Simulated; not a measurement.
# Rh3Zr3Sn3, PBE +U: a self-consistent calculation at fixed positions

Program: an electronic-structure code (development build), plane waves with its own PAW datasets. The cell is a slab in vacuum. It was generated, and needn't be a real material.

## Input

Lengths are in Å, energies in eV and positions fractional. Keys for the starting density, mixing and convergence are left out.

```yaml
crystal:
  lattice:
    - [7.05439, 0.0, 0.0]
    - [-3.69638, -6.071909, 0.0]
    - [0.0, 0.0, 15.182553]
  atoms:
    - { symbol: Rh, position: [0.017763, 0.031826, 0.16567], spin: 1.0 }
    - { symbol: Zr, position: [0.98762, 0.609258, 0.17859] }
    - { symbol: Zr, position: [0.409643, 0.424278, 0.169693] }
    - { symbol: Zr, position: [0.613619, 0.055681, 0.173758] }
    - { symbol: Sn, position: [0.990064, 0.298053, 0.055752] }
    - { symbol: Sn, position: [0.737108, 0.745585, 0.048518] }
    - { symbol: Sn, position: [0.247867, 0.003376, 0.054742] }
    - { symbol: Rh, position: [0.661476, 0.336696, 0.055285], spin: -1.0 }
    - { symbol: Rh, position: [0.348898, 0.675708, 0.053488], spin: 1.0 }
kpoints:
  mp_grid: { grid: [3, 3, 1], shift: [0.0, 0.5, 0.0] }
magnetization:
  spin_polarized: true
scf:
  occupations: { method: cold, width: 0.1507 }
hamiltonian:
  pseudopotentials: { kind: paw }
  xc: pbe
  hubbard:
    sites: [{ species: Rh, l: d, u_eff: 2.03 }]
    projectors: all-electron-ortho-atomic
basis:
  ecutwfc: 420
```

## Result

- Free energy: -49825.0517 eV per cell, -5536.1169 eV per atom (its zero depends on the PAW datasets)
- Energy extrapolated to zero smearing: -49825.0494 eV per cell
- Valence electrons: 129
- k-points at the start of the run: 5
- Spin: collinear
- Total spin moment of the cell: about -1.8 μB

Electrons near each atom are the smooth valence density's integral over a sphere (radii in Å: Rh 1.40, Zr 1.40, Sn 1.40). The spheres may overlap, only waves up to 11 Å⁻¹ are summed, and the values aren't ionic charges. The spin moments are the program's own, from other spheres that don't overlap.

| Atom | Electrons | Spin moment, μB |
|---|---|---|
| Rh 1 | 16.51 | -0.01 |
| Zr 2 | 9.88 | -0.27 |
| Zr 3 | 9.94 | -0.13 |
| Zr 4 | 9.92 | -0.17 |
| Sn 5 | 12.53 | 0.00 |
| Sn 6 | 12.42 | 0.00 |
| Sn 7 | 12.46 | 0.00 |
| Rh 8 | 16.53 | -0.10 |
| Rh 9 | 16.39 | -0.04 |

Long-wave Fourier components of the smooth valence density, as its integral over the cell times exp(-iG·r), in electrons:

| h k l | d, Å | Re | Im |
|---|---|---|---|
| 0 0 1 | 15.183 | 94.5 | -69.7 |
| 0 0 2 | 7.591 | 28.5 | -82.8 |
| 1 -1 0 | 6.173 | 2.93 | -1.30 |
| 0 1 0 | 6.072 | 1.24 | -3.86 |
| 1 0 0 | 6.026 | 3.54 | 1.47 |
| 1 -1 1 | 5.719 | -1.54 | -5.15 |
| 1 -1 -1 | 5.719 | 0.93 | 4.41 |
| 0 1 1 | 5.638 | -6.23 | -5.85 |
| 0 1 -1 | 5.638 | 2.29 | 2.96 |
| 1 0 1 | 5.601 | -0.57 | -5.15 |
| 1 0 -1 | 5.601 | -1.40 | 7.38 |
| 0 0 3 | 5.061 | -8.31 | -49.8 |
| 1 -1 2 | 4.790 | -7.48 | -2.83 |
| 1 -1 -2 | 4.790 | -6.04 | 4.75 |

This state isn't known to be the ground state.
